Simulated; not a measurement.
# I2La2, r2SCAN: a self-consistent calculation at fixed positions

Program: an electronic-structure code (development build), plane waves with its own PAW datasets. The cell matches entry 4343902 of the Crystallography Open Database, at 0.976 times its volume per atom.

## Input

Lengths are in Å, energies in eV and positions fractional. Keys for the starting density, mixing and convergence are left out.

```yaml
crystal:
  lattice:
    - [3.896915, 0.0, 0.0]
    - [-1.948458, 3.374831, 0.0]
    - [0.0, 0.0, 9.6322]
  atoms:
    - { symbol: I, position: [0.3333, 0.6667, 0.25] }
    - { symbol: I, position: [0.6666, 0.3333, 0.75] }
    - { symbol: La, position: [0.0, 0.0, 0.0] }
    - { symbol: La, position: [0.0, 0.0, 0.5] }
kpoints:
  mp_grid: { grid: [5, 5, 2], shift: [0.0, 0.0, 0.0] }
magnetization:
  spin_polarized: false
scf:
  occupations: { method: cold, width: 0.094 }
  lower_state_search: "off"
hamiltonian:
  pseudopotentials: { kind: paw }
  xc: r2scan
basis:
  ecutwfc: 500
```

## Result

- Free energy: -27590.2814 eV per cell, -6897.5703 eV per atom (its zero depends on the PAW datasets)
- Energy extrapolated to zero smearing: -27590.2819 eV per cell
- Valence electrons: 56
- k-points at the start of the run: 18
- Spin: not polarised

Electrons near each atom are the smooth valence density's integral over a sphere (radii in Å: I 1.40, La 1.40). The spheres may overlap, only waves up to 11 Å⁻¹ are summed, and the values aren't ionic charges.

| Atom | Electrons |
|---|---|
| I 1 | 15.21 |
| I 2 | 15.21 |
| La 3 | 8.26 |
| La 4 | 8.26 |

Long-wave Fourier components of the smooth valence density, as its integral over the cell times exp(-iG·r), in electrons:

| h k l | d, Å | Re | Im |
|---|---|---|---|
| 0 0 2 | 4.816 | -12.8 | 0.00 |
| 0 1 0 | 3.375 | -1.70 | 0.00 |
| 1 -1 0 | 3.375 | -1.71 | 0.00 |
| 1 0 0 | 3.375 | -1.71 | 0.00 |
| 0 1 1 | 3.185 | 18.3 | 0.00 |
| 0 1 -1 | 3.185 | -18.3 | 0.00 |
| 1 -1 1 | 3.185 | 18.3 | 0.01 |
| 1 -1 -1 | 3.185 | -18.3 | -0.01 |
| 1 0 1 | 3.185 | -18.3 | -0.01 |
| 1 0 -1 | 3.185 | 18.3 | 0.01 |
| 0 1 2 | 2.764 | 16.1 | 0.00 |
| 0 1 -2 | 2.764 | 16.1 | 0.00 |
| 1 -1 2 | 2.764 | 16.1 | 0.00 |
| 1 -1 -2 | 2.764 | 16.1 | 0.00 |

This state isn't known to be the ground state.
